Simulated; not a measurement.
# Tm3Mn3SiGa2, r2SCAN: a self-consistent calculation at fixed positions

Program: an electronic-structure code (development build), plane waves with its own PAW datasets. The cell is a crystal's, with a point defect. It was generated, and needn't be a real material.

## Input

Lengths are in Å, energies in eV and positions fractional. Keys for the starting density, mixing and convergence are left out.

```yaml
crystal:
  lattice:
    - [3.347182, 6.387123, -0.14128]
    - [-3.436324, 6.438589, 0.009696]
    - [-0.091991, -0.046289, 4.16502]
  atoms:
    - { symbol: Tm, position: [0.566645, 0.459217, 0.557157] }
    - { symbol: Mn, position: [0.437562, 0.031419, 0.498188] }
    - { symbol: Tm, position: [0.006643, 0.549975, 0.547466] }
    - { symbol: Si, position: [0.996272, 0.987079, 0.466501] }
    - { symbol: Mn, position: [0.249429, 0.722516, 0.005527] }
    - { symbol: Mn, position: [0.812168, 0.935587, 0.056483] }
    - { symbol: Tm, position: [0.993545, 0.197491, 0.04937] }
    - { symbol: Ga, position: [0.300316, 0.344854, 0.969263] }
    - { symbol: Ga, position: [0.687353, 0.669679, 0.990914] }
kpoints:
  mp_grid: { grid: [3, 3, 4], shift: [0.5, 0.0, 0.0] }
magnetization:
  spin_polarized: false
scf:
  occupations: { method: fermi_dirac }
  lower_state_search: standard
hamiltonian:
  pseudopotentials: { kind: paw }
  xc: r2scan
basis:
  ecutwfc: 500
```

## Result

- Free energy: -58690.9258 eV per cell, -6521.2140 eV per atom (its zero depends on the PAW datasets)
- Energy extrapolated to zero smearing: -58690.3409 eV per cell
- Valence electrons: 144
- k-points at the start of the run: 19
- Spin: not polarised

Electrons near each atom are the smooth valence density's integral over a sphere (radii in Å: Tm 1.40, Mn 1.40, Si 1.40, Ga 1.40). The spheres may overlap, only waves up to 11 Å⁻¹ are summed, and the values aren't ionic charges.

| Atom | Electrons |
|---|---|
| Tm 1 | 20.89 |
| Mn 2 | 13.92 |
| Tm 3 | 21.00 |
| Si 4 | 3.59 |
| Mn 5 | 14.35 |
| Mn 6 | 14.41 |
| Tm 7 | 21.18 |
| Ga 8 | 12.20 |
| Ga 9 | 12.17 |

Long-wave Fourier components of the smooth valence density, as its integral over the cell times exp(-iG·r), in electrons:

| h k l | d, Å | Re | Im |
|---|---|---|---|
| 1 1 0 | 6.411 | -3.18 | -1.56 |
| 0 1 0 | 6.030 | -18.5 | -1.41 |
| 1 0 0 | 5.955 | 9.79 | 1.84 |
| 0 0 1 | 4.161 | 13.2 | 3.60 |
| 1 2 0 | 3.640 | -15.5 | -2.97 |
| 2 1 0 | 3.591 | -1.81 | 0.48 |
| 1 1 -1 | 3.526 | 16.7 | -0.85 |
| 1 0 -1 | 3.493 | 18.3 | 5.80 |
| 0 1 1 | 3.473 | 19.2 | -16.0 |
| 1 1 1 | 3.456 | 11.3 | -6.44 |
| 1 -1 0 | 3.389 | 10.1 | 6.19 |
| 0 1 -1 | 3.379 | 22.8 | 19.2 |
| 1 0 1 | 3.335 | 22.9 | -10.5 |
| 2 2 0 | 3.206 | 22.0 | -19.1 |

This state isn't known to be the ground state.
